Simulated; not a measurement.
# Rh4Pr2, PBE +U: a self-consistent calculation at fixed positions

Program: an electronic-structure code (development build), plane waves with its own PAW datasets. The cell is strained, with displaced atoms. It was generated, and needn't be a real material.

## Input

Lengths are in Å, energies in eV and positions fractional. Keys for the starting density, mixing and convergence are left out.

```yaml
crystal:
  lattice:
    - [-0.006051, 3.718094, 3.712786]
    - [3.707814, -0.001301, 3.708036]
    - [3.707483, 3.713012, -0.000969]
  atoms:
    - { symbol: Rh, position: [0.629906, 0.625448, 0.637238], spin: 1.0 }
    - { symbol: Rh, position: [0.108995, 0.635702, 0.635055], spin: 1.0 }
    - { symbol: Rh, position: [0.61206, 0.626478, 0.128609], spin: 1.0 }
    - { symbol: Rh, position: [0.621097, 0.114444, 0.630943], spin: 1.0 }
    - { symbol: Pr, position: [0.997063, 0.001496, 0.987626], spin: 2.0 }
    - { symbol: Pr, position: [0.265228, 0.251732, 0.231267], spin: 2.0 }
kpoints:
  mp_grid: { grid: [4, 4, 4], shift: [0.0, 0.0, 0.0] }
magnetization:
  spin_polarized: true
scf:
  occupations: { method: fermi_dirac, width: 0.0518 }
hamiltonian:
  pseudopotentials: { kind: paw }
  xc: pbe
  hubbard:
    projectors: atomic
    sites:
      - { species: Pr, l: f, u_eff: 5.13 }
      - { species: Rh, l: d, u_eff: 2.03 }
basis:
  ecutwfc: 420
```

## Result

- Free energy: -39478.1117 eV per cell, -6579.6853 eV per atom (its zero depends on the PAW datasets)
- Energy extrapolated to zero smearing: -39478.0967 eV per cell
- Valence electrons: 94
- k-points at the start of the run: 36
- Spin: collinear
- Total spin moment of the cell: about 4.0 μB

Electrons near each atom are the smooth valence density's integral over a sphere (radii in Å: Rh 1.40, Pr 1.40). The spheres may overlap, only waves up to 11 Å⁻¹ are summed, and the values aren't ionic charges. The spin moments are the program's own, from other spheres that don't overlap.

| Atom | Electrons | Spin moment, μB |
|---|---|---|
| Rh 1 | 16.60 | -0.05 |
| Rh 2 | 16.59 | -0.04 |
| Rh 3 | 16.59 | -0.05 |
| Rh 4 | 16.60 | -0.05 |
| Pr 5 | 10.61 | 2.00 |
| Pr 6 | 10.59 | 2.00 |

Long-wave Fourier components of the smooth valence density, as its integral over the cell times exp(-iG·r), in electrons:

| h k l | d, Å | Re | Im |
|---|---|---|---|
| 1 0 0 | 4.293 | -11.3 | 11.2 |
| 0 1 0 | 4.286 | -9.47 | 12.1 |
| 0 0 1 | 4.285 | -8.27 | 12.9 |
| 1 1 1 | 4.284 | -9.17 | -11.8 |
| 1 0 1 | 3.716 | -2.73 | 0.58 |
| 1 1 0 | 3.711 | -1.02 | 0.82 |
| 0 1 1 | 3.711 | -2.55 | -0.14 |
| 1 -1 0 | 2.628 | 8.96 | -0.86 |
| 2 1 1 | 2.627 | 8.86 | 2.74 |
| 1 0 -1 | 2.626 | 8.93 | -2.74 |
| 0 1 -1 | 2.624 | 8.85 | -1.42 |
| 1 1 2 | 2.623 | 8.92 | 2.10 |
| 1 2 1 | 2.622 | 8.92 | -0.26 |
| 2 0 1 | 2.242 | 15.3 | 14.0 |

This state isn't known to be the ground state. An open f shell has many self-consistent states, and a run often ends in a higher one.
